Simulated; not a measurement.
# O4Zr2, r2SCAN: a self-consistent calculation at fixed positions

Program: an electronic-structure code (development build), plane waves with its own PAW datasets. The cell is strained, with displaced atoms. It was generated, and needn't be a real material.

## Input

Lengths are in Å, energies in eV and positions fractional. Keys for the starting density, mixing and convergence are left out.

```yaml
crystal:
  lattice:
    - [3.68283251, -3.81e-05, -0.00513351]
    - [-3.81e-05, 3.67397625, 0.00056111]
    - [-0.00740637, 0.00080954, 5.30958044]
  atoms:
    - { symbol: O, position: [0.00651961, 0.54524565, 0.04969861] }
    - { symbol: O, position: [0.03874887, 0.49142165, 0.5506108] }
    - { symbol: O, position: [0.50671621, 0.96600705, 0.46349948] }
    - { symbol: O, position: [0.4838522, 0.95003682, 0.94377122] }
    - { symbol: Zr, position: [0.04016887, 0.03324937, 0.00124962] }
    - { symbol: Zr, position: [0.45781405, 0.46158274, 0.49773727] }
kpoints:
  mp_grid: { grid: [5, 5, 4], shift: [0.5, 0.5, 0.5] }
magnetization:
  spin_polarized: false
scf:
  occupations: { method: fermi_dirac }
  lower_state_search: "off"
hamiltonian:
  pseudopotentials: { kind: paw }
  xc: r2scan
basis:
  ecutwfc: 500
```

## Result

- Free energy: -10666.1146 eV per cell, -1777.6858 eV per atom (its zero depends on the PAW datasets)
- Energy extrapolated to zero smearing: -10666.1146 eV per cell
- Valence electrons: 48
- k-points at the start of the run: 50
- Spin: not polarised

Electrons near each atom are the smooth valence density's integral over a sphere (radii in Å: O 0.95, Zr 1.40). The spheres may overlap, only waves up to 11 Å⁻¹ are summed, and the values aren't ionic charges.

| Atom | Electrons |
|---|---|
| O 1 | 5.98 |
| O 2 | 6.17 |
| O 3 | 5.98 |
| O 4 | 6.01 |
| Zr 5 | 11.67 |
| Zr 6 | 12.22 |

Long-wave Fourier components of the smooth valence density, as its integral over the cell times exp(-iG·r), in electrons:

| h k l | d, Å | Re | Im |
|---|---|---|---|
| 0 0 1 | 5.310 | -0.22 | 0.46 |
| 1 0 0 | 3.683 | -0.17 | -5.42 |
| 0 1 0 | 3.674 | -0.12 | 0.63 |
| 1 0 -1 | 3.030 | 11.4 | 0.84 |
| 1 0 1 | 3.022 | 12.4 | -0.20 |
| 0 1 1 | 3.022 | 11.7 | 2.49 |
| 0 1 -1 | 3.021 | 11.3 | 1.59 |
| 0 0 2 | 2.655 | 24.5 | -0.28 |
| 1 -1 0 | 2.601 | -6.21 | 2.03 |
| 1 1 0 | 2.601 | -7.16 | -0.06 |
| 1 -1 -1 | 2.338 | 0.67 | -1.85 |
| 1 1 -1 | 2.337 | 0.03 | -3.83 |
| 1 1 1 | 2.334 | 1.09 | -4.81 |
| 1 -1 1 | 2.334 | -0.68 | -2.90 |

This state isn't known to be the ground state.
